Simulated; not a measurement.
# Ti4Tm2, r2SCAN: a self-consistent calculation at fixed positions

Program: an electronic-structure code (development build), plane waves with its own PAW datasets. The cell is a known structure type with other elements put in, at an estimated volume. It was generated, and needn't be a real material.

## Input

Lengths are in Å, energies in eV and positions fractional. Keys for the starting density, mixing and convergence are left out.

```yaml
crystal:
  lattice:
    - [0.0, 3.696456, 3.696456]
    - [3.696456, 0.0, 3.696456]
    - [3.696456, 3.696456, 0.0]
  atoms:
    - { symbol: Ti, position: [0.625, 0.625, 0.625] }
    - { symbol: Ti, position: [0.125, 0.625, 0.625] }
    - { symbol: Ti, position: [0.625, 0.625, 0.125] }
    - { symbol: Ti, position: [0.625, 0.125, 0.625] }
    - { symbol: Tm, position: [0.0, 0.0, 0.0] }
    - { symbol: Tm, position: [0.25, 0.25, 0.25] }
kpoints:
  mp_grid: { grid: [4, 4, 4], shift: [0.0, 0.0, 0.0] }
magnetization:
  spin_polarized: false
scf:
  occupations: { method: fermi_dirac }
  lower_state_search: standard
hamiltonian:
  pseudopotentials: { kind: paw }
  xc: r2scan
basis:
  ecutwfc: 500
```

## Result

- Free energy: -35856.7428 eV per cell, -5976.1238 eV per atom (its zero depends on the PAW datasets)
- Energy extrapolated to zero smearing: -35856.3562 eV per cell
- Valence electrons: 94
- k-points at the start of the run: 8
- Spin: not polarised

Electrons near each atom are the smooth valence density's integral over a sphere (radii in Å: Ti 1.40, Tm 1.40). The spheres may overlap, only waves up to 11 Å⁻¹ are summed, and the values aren't ionic charges.

| Atom | Electrons |
|---|---|
| Ti 1 | 11.38 |
| Ti 2 | 11.38 |
| Ti 3 | 11.38 |
| Ti 4 | 11.38 |
| Tm 5 | 21.16 |
| Tm 6 | 21.16 |

Long-wave Fourier components of the smooth valence density, as its integral over the cell times exp(-iG·r), in electrons:

| h k l | d, Å | Re | Im |
|---|---|---|---|
| 0 0 1 | 4.268 | 5.61 | -5.61 |
| 0 1 0 | 4.268 | 5.61 | -5.61 |
| 1 0 0 | 4.268 | 5.61 | -5.61 |
| 1 1 1 | 4.268 | 5.61 | 5.61 |
| 0 1 -1 | 2.614 | 29.0 | 0.00 |
| 1 0 -1 | 2.614 | 29.0 | 0.00 |
| 1 1 2 | 2.614 | 29.0 | 0.00 |
| 1 2 1 | 2.614 | 29.0 | 0.00 |
| 1 -1 0 | 2.614 | 29.0 | 0.00 |
| 2 1 1 | 2.614 | 29.0 | 0.00 |
| 1 1 -1 | 2.229 | 20.6 | -20.6 |
| 1 2 0 | 2.229 | 20.6 | 20.6 |
| 2 1 0 | 2.229 | 20.6 | 20.6 |
| 2 2 1 | 2.229 | 20.6 | -20.6 |

This state isn't known to be the ground state.
